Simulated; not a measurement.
# K3GaTe6, PBE: a self-consistent calculation at fixed positions

Program: an electronic-structure code (development build), plane waves with its own PAW datasets. The cell is a known structure type with other elements put in, at an estimated volume. It was generated, and needn't be a real material.

## Input

Lengths are in Å, energies in eV and positions fractional. Keys for the starting density, mixing and convergence are left out.

```yaml
crystal:
  lattice:
    - [0.0, 5.094168, 5.094168]
    - [5.094168, 0.0, 5.094168]
    - [5.094168, 5.094168, 0.0]
  atoms:
    - { symbol: K, position: [0.25, 0.25, 0.25] }
    - { symbol: K, position: [0.75, 0.75, 0.75] }
    - { symbol: K, position: [0.0, 0.0, 0.0] }
    - { symbol: Ga, position: [0.5, 0.5, 0.5] }
    - { symbol: Te, position: [0.7098, 0.2902, 0.2902] }
    - { symbol: Te, position: [0.2902, 0.7098, 0.2902] }
    - { symbol: Te, position: [0.2902, 0.7098, 0.7098] }
    - { symbol: Te, position: [0.7098, 0.2902, 0.7098] }
    - { symbol: Te, position: [0.2902, 0.2902, 0.7098] }
    - { symbol: Te, position: [0.7098, 0.7098, 0.2902] }
kpoints:
  mp_grid: { grid: [3, 3, 3], shift: [0.0, 0.0, 0.0] }
magnetization:
  spin_polarized: false
scf:
  occupations: { method: methfessel_paxton, width: 0.2493 }
  lower_state_search: "off"
hamiltonian:
  pseudopotentials: { kind: paw }
  xc: pbe
basis:
  ecutwfc: 420
```

## Result

- Free energy: -50261.7658 eV per cell, -5026.1766 eV per atom (its zero depends on the PAW datasets)
- Energy extrapolated to zero smearing: -50261.7284 eV per cell
- Valence electrons: 136
- k-points at the start of the run: 4
- Spin: not polarised

Electrons near each atom are the smooth valence density's integral over a sphere (radii in Å: K 1.40, Ga 1.40, Te 1.40). The spheres may overlap, only waves up to 11 Å⁻¹ are summed, and the values aren't ionic charges.

| Atom | Electrons |
|---|---|
| K 1 | 7.86 |
| K 2 | 7.86 |
| K 3 | 8.09 |
| Ga 4 | 15.22 |
| Te 5 | 14.50 |
| Te 6 | 14.50 |
| Te 7 | 14.50 |
| Te 8 | 14.50 |
| Te 9 | 14.50 |
| Te 10 | 14.50 |

Long-wave Fourier components of the smooth valence density, as its integral over the cell times exp(-iG·r), in electrons:

| h k l | d, Å | Re | Im |
|---|---|---|---|
| 0 1 0 | 5.882 | -24.6 | 0.00 |
| 1 0 0 | 5.882 | -24.6 | 0.00 |
| 1 1 1 | 5.882 | -24.6 | 0.00 |
| 0 0 1 | 5.882 | -24.6 | 0.00 |
| 0 1 1 | 5.094 | 33.4 | 0.00 |
| 1 0 1 | 5.094 | 33.4 | 0.00 |
| 1 1 0 | 5.094 | 33.4 | 0.00 |
| 0 1 -1 | 3.602 | 11.1 | 0.00 |
| 1 0 -1 | 3.602 | 11.1 | 0.00 |
| 1 1 2 | 3.602 | 11.1 | 0.00 |
| 1 2 1 | 3.602 | 11.1 | 0.00 |
| 1 -1 0 | 3.602 | 11.1 | 0.00 |
| 2 1 1 | 3.602 | 11.1 | 0.00 |
| 0 2 1 | 3.072 | -0.53 | 0.00 |

This state isn't known to be the ground state.
